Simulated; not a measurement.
# SbAg3, r2SCAN with spin-orbit coupling: a self-consistent calculation at fixed positions

Program: an electronic-structure code (development build), plane waves with its own PAW datasets. The cell is strained, with displaced atoms. It was generated, and needn't be a real material.

## Input

Lengths are in Å, energies in eV and positions fractional. Keys for the starting density, mixing and convergence are left out.

```yaml
crystal:
  lattice:
    - [3.031228, -0.042866, -0.011632]
    - [-0.068803, 4.881762, -0.044024]
    - [-0.020163, -0.047544, 5.215177]
  atoms:
    - { symbol: Sb, position: [0.954752, 0.944058, 0.960308] }
    - { symbol: Ag, position: [0.452037, 0.015662, 0.566752] }
    - { symbol: Ag, position: [0.015021, 0.4682, 0.657632] }
    - { symbol: Ag, position: [0.507164, 0.506468, 0.121744] }
kpoints:
  mp_grid: { grid: [6, 4, 4], shift: [0.5, 0.5, 0.0] }
magnetization:
  noncollinear: true
  spin_orbit: true
scf:
  occupations: { method: fermi_dirac }
hamiltonian:
  pseudopotentials: { kind: paw_fr }
  xc: r2scan
basis:
  ecutwfc: 500
```

## Result

- Free energy: -29275.4750 eV per cell, -7318.8688 eV per atom (its zero depends on the PAW datasets)
- Energy extrapolated to zero smearing: -29275.4441 eV per cell
- Valence electrons: 72
- k-points at the start of the run: 48
- Spin: spinor wavefunctions, with every site's spin moment under 0.01 μB

Electrons near each atom are the smooth valence density's integral over a sphere (radii in Å: Sb 1.40, Ag 1.40). The spheres may overlap, only waves up to 11 Å⁻¹ are summed, and the values aren't ionic charges.

| Atom | Electrons |
|---|---|
| Sb 1 | 13.32 |
| Ag 2 | 18.24 |
| Ag 3 | 18.15 |
| Ag 4 | 18.09 |

Long-wave Fourier components of the smooth valence density, as its integral over the cell times exp(-iG·r), in electrons:

| h k l | d, Å | Re | Im |
|---|---|---|---|
| 0 0 1 | 5.214 | -0.28 | 12.0 |
| 0 1 0 | 4.880 | -4.65 | -0.02 |
| 0 1 -1 | 3.596 | -8.65 | 0.35 |
| 0 1 1 | 3.531 | -3.72 | 12.8 |
| 1 0 0 | 3.030 | -3.54 | -1.87 |
| 1 0 -1 | 2.629 | 0.73 | -8.53 |
| 1 0 1 | 2.611 | 4.89 | 20.8 |
| 1 -1 0 | 2.608 | -2.06 | -1.68 |
| 0 0 2 | 2.607 | 10.3 | -26.3 |
| 1 1 0 | 2.542 | -4.61 | 0.18 |
| 0 2 0 | 2.440 | 36.2 | 5.84 |
| 1 -1 1 | 2.335 | 27.1 | -15.7 |
| 1 -1 -1 | 2.330 | 28.5 | 18.6 |
| 0 1 -2 | 2.317 | 19.1 | -12.4 |

This state isn't known to be the ground state.
